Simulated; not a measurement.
# Ga3Y3Ir3, PBE: a self-consistent calculation at fixed positions

Program: an electronic-structure code (development build), plane waves with its own PAW datasets. The cell is a known structure type with other elements put in, then strained and with its atoms displaced. It was generated, and needn't be a real material.

## Input

Lengths are in Å, energies in eV and positions fractional. Keys for the starting density, mixing and convergence are left out.

```yaml
crystal:
  lattice:
    - [3.472522, 6.042701, -0.019106]
    - [-3.331309, 5.961171, -0.027431]
    - [0.005101, -0.016463, 4.247701]
  atoms:
    - { symbol: Ga, position: [0.29275, 0.35283, 0.455149] }
    - { symbol: Ga, position: [0.6633, 0.671994, 0.487437] }
    - { symbol: "Y", position: [0.568961, 0.42957, 0.980673] }
    - { symbol: "Y", position: [0.418091, 0.012192, 0.027819] }
    - { symbol: "Y", position: [0.027836, 0.530647, 0.003784] }
    - { symbol: Ga, position: [0.985662, 0.976892, 0.970722] }
    - { symbol: Ir, position: [0.262315, 0.771446, 0.532801] }
    - { symbol: Ir, position: [0.726537, 0.026778, 0.487025] }
    - { symbol: Ir, position: [0.964563, 0.253292, 0.474529] }
kpoints:
  mp_grid: { grid: [3, 3, 4], shift: [0.5, 0.0, 0.5] }
magnetization:
  spin_polarized: false
scf:
  occupations: { method: fermi_dirac }
  lower_state_search: "off"
hamiltonian:
  pseudopotentials: { kind: paw }
  xc: pbe
basis:
  ecutwfc: 420
```

## Result

- Free energy: -58706.0537 eV per cell, -6522.8949 eV per atom (its zero depends on the PAW datasets)
- Energy extrapolated to zero smearing: -58705.9376 eV per cell
- Valence electrons: 123
- k-points at the start of the run: 18
- Spin: not polarised

Electrons near each atom are the smooth valence density's integral over a sphere (radii in Å: Ga 1.40, Y 1.40, Ir 1.40). The spheres may overlap, only waves up to 11 Å⁻¹ are summed, and the values aren't ionic charges.

| Atom | Electrons |
|---|---|
| Ga 1 | 12.42 |
| Ga 2 | 12.38 |
| Y 3 | 8.94 |
| Y 4 | 9.00 |
| Y 5 | 9.06 |
| Ga 6 | 12.20 |
| Ir 7 | 15.90 |
| Ir 8 | 15.91 |
| Ir 9 | 15.93 |

Long-wave Fourier components of the smooth valence density, as its integral over the cell times exp(-iG·r), in electrons:

| h k l | d, Å | Re | Im |
|---|---|---|---|
| 1 1 0 | 6.000 | 8.51 | -1.34 |
| 1 0 0 | 5.979 | 6.48 | 0.73 |
| 0 1 0 | 5.858 | 7.34 | -2.69 |
| 0 0 1 | 4.248 | -27.1 | -2.92 |
| 2 1 0 | 3.485 | 11.0 | -5.09 |
| 1 1 -1 | 3.480 | 1.37 | -2.69 |
| 1 0 -1 | 3.465 | 3.43 | -3.72 |
| 1 0 1 | 3.460 | 4.71 | -1.29 |
| 1 1 1 | 3.454 | 2.06 | 12.5 |
| 0 1 -1 | 3.449 | 7.79 | -1.19 |
| 0 1 1 | 3.429 | -3.78 | 2.11 |
| 1 2 0 | 3.413 | 17.4 | 14.9 |
| 1 -1 0 | 3.401 | 3.84 | 16.4 |
| 2 2 0 | 3.000 | 3.87 | -3.76 |

This state isn't known to be the ground state.
